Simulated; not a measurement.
# Pr2Ge2Ir2, r2SCAN +U: a self-consistent calculation at fixed positions

Program: an electronic-structure code (development build), plane waves with its own PAW datasets. The cell is a known structure type with other elements put in, at an estimated volume. It was generated, and needn't be a real material.

## Input

Lengths are in Å, energies in eV and positions fractional. Keys for the starting density, mixing and convergence are left out.

```yaml
crystal:
  lattice:
    - [-2.20440857, 3.66065363, 3.82794756]
    - [4.40881616, 0.0, 0.0]
    - [2.20440857, 3.66065363, -3.82794756]
  atoms:
    - { symbol: Pr, position: [0.2031, 0.7031, 0.7969] }
    - { symbol: Pr, position: [0.6375, 0.6375, 0.3625] }
    - { symbol: Ge, position: [0.6082, 0.3287, 0.9508] }
    - { symbol: Ge, position: [0.0492, 0.3287, 0.3918] }
    - { symbol: Ir, position: [0.208, 0.9995, 0.209] }
    - { symbol: Ir, position: [0.791, 0.9995, 0.792] }
kpoints:
  mp_grid: { grid: [4, 5, 4], shift: [0.0, 0.0, 0.0] }
magnetization:
  spin_polarized: true
scf:
  occupations: { method: gaussian, width: 0.0179 }
hamiltonian:
  pseudopotentials: { kind: paw }
  xc: r2scan
  hubbard:
    projectors: all-electron-ortho-atomic
    sites: [{ species: Pr, l: f, u_eff: 5.63 }]
basis:
  ecutwfc: 500
```

## Result

- Free energy: -46404.5957 eV per cell, -7734.0993 eV per atom (its zero depends on the PAW datasets)
- Energy extrapolated to zero smearing: -46404.5953 eV per cell
- Valence electrons: 88
- k-points at the start of the run: 27
- Spin: collinear
- Total spin moment of the cell: about 4.2 μB

Electrons near each atom are the smooth valence density's integral over a sphere (radii in Å: Pr 1.40, Ge 1.40, Ir 1.40). The spheres may overlap, only waves up to 11 Å⁻¹ are summed, and the values aren't ionic charges. The spin moments are the program's own, from other spheres that don't overlap.

| Atom | Electrons | Spin moment, μB |
|---|---|---|
| Pr 1 | 10.43 | 2.03 |
| Pr 2 | 10.44 | 2.02 |
| Ge 3 | 13.17 | 0.00 |
| Ge 4 | 13.17 | 0.00 |
| Ir 5 | 16.07 | -0.03 |
| Ir 6 | 16.07 | -0.03 |

Long-wave Fourier components of the smooth valence density, as its integral over the cell times exp(-iG·r), in electrons:

| h k l | d, Å | Re | Im |
|---|---|---|---|
| 0 0 1 | 5.291 | 6.05 | -2.12 |
| 1 0 0 | 5.291 | 6.05 | 2.12 |
| 1 0 -1 | 3.828 | 5.04 | 6.93 |
| 0 1 0 | 3.821 | 7.08 | -6.39 |
| 1 -1 -1 | 3.821 | 7.07 | -6.39 |
| 0 1 1 | 3.777 | 2.18 | 0.00 |
| 1 -1 0 | 3.777 | 2.18 | 0.00 |
| 1 0 1 | 3.661 | -26.4 | 0.00 |
| 0 1 -1 | 2.688 | 9.51 | -4.78 |
| 1 1 0 | 2.688 | 9.51 | -4.78 |
| 1 -1 -2 | 2.688 | 9.51 | -4.78 |
| 2 -1 -1 | 2.688 | 9.51 | -4.78 |
| 0 0 2 | 2.646 | -10.4 | 21.1 |
| 2 0 0 | 2.646 | -10.4 | -21.1 |

This state isn't known to be the ground state. An open f shell has many self-consistent states, and a run often ends in a higher one.
